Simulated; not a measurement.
# Au2InLu, a composed functional: a self-consistent calculation at fixed positions

Program: an electronic-structure code (development build), plane waves with its own PAW datasets. The cell is strained, with displaced atoms. It was generated, and needn't be a real material.

## Input

Lengths are in Å, energies in eV and positions fractional. Keys for the starting density, mixing and convergence are left out.

```yaml
crystal:
  lattice:
    - [-0.009967, 3.440975, 3.489175]
    - [3.386399, 0.053209, 3.425999]
    - [3.465878, 3.457278, -0.02627]
  atoms:
    - { symbol: Au, position: [0.290004, 0.21653, 0.239985] }
    - { symbol: Au, position: [0.763484, 0.75679, 0.722875] }
    - { symbol: In, position: [0.98627, 0.001504, 0.026051] }
    - { symbol: Lu, position: [0.524576, 0.505015, 0.511975] }
kpoints:
  mp_grid: { grid: [3, 3, 3], shift: [0, 0, 0] }
magnetization:
  spin_polarized: false
scf:
  occupations: { method: fermi_dirac }
hamiltonian:
  pseudopotentials: { kind: paw }
  xc: { preset: r2scan0, exx: 0.053 }
basis:
  ecutwfc: 500
```

## Result

The hybrid ran on the mesh above. Its free energy and density were then corrected to a 5×5×5 mesh, by adding the change that an r2SCAN run showed between the two meshes.

- Free energy: -46682.9198 eV per cell, -11670.7300 eV per atom (its zero depends on the PAW datasets)
- Valence electrons: 76
- k-points at the start of the run: 14
- Spin: not polarised

Electrons near each atom are the smooth valence density's integral over a sphere (radii in Å: Au 1.40, In 1.40, Lu 1.40). The spheres may overlap, only waves up to 11 Å⁻¹ are summed, and the values aren't ionic charges.

| Atom | Electrons |
|---|---|
| Au 1 | 17.96 |
| Au 2 | 17.96 |
| In 3 | 11.49 |
| Lu 4 | 22.87 |

Long-wave Fourier components of the smooth valence density, as its integral over the cell times exp(-iG·r), in electrons:

| h k l | d, Å | Re | Im |
|---|---|---|---|
| 0 0 1 | 4.020 | -12.0 | -0.20 |
| 1 0 0 | 3.994 | -12.5 | 4.23 |
| 1 1 1 | 3.980 | -9.44 | 4.31 |
| 0 1 0 | 3.898 | -6.75 | 0.84 |
| 1 1 0 | 3.470 | 0.43 | -0.58 |
| 0 1 1 | 3.430 | 1.06 | -8.66 |
| 1 0 1 | 3.422 | 0.47 | -3.54 |
| 1 0 -1 | 2.472 | 39.4 | -5.05 |
| 2 1 1 | 2.450 | 38.5 | -8.59 |
| 1 1 2 | 2.448 | 38.7 | -3.62 |
| 0 1 -1 | 2.423 | 39.2 | 0.97 |
| 1 2 1 | 2.408 | 38.4 | -2.68 |
| 1 -1 0 | 2.398 | 38.0 | -5.74 |
| 2 1 0 | 2.105 | -6.86 | 5.11 |

This state isn't known to be the ground state.
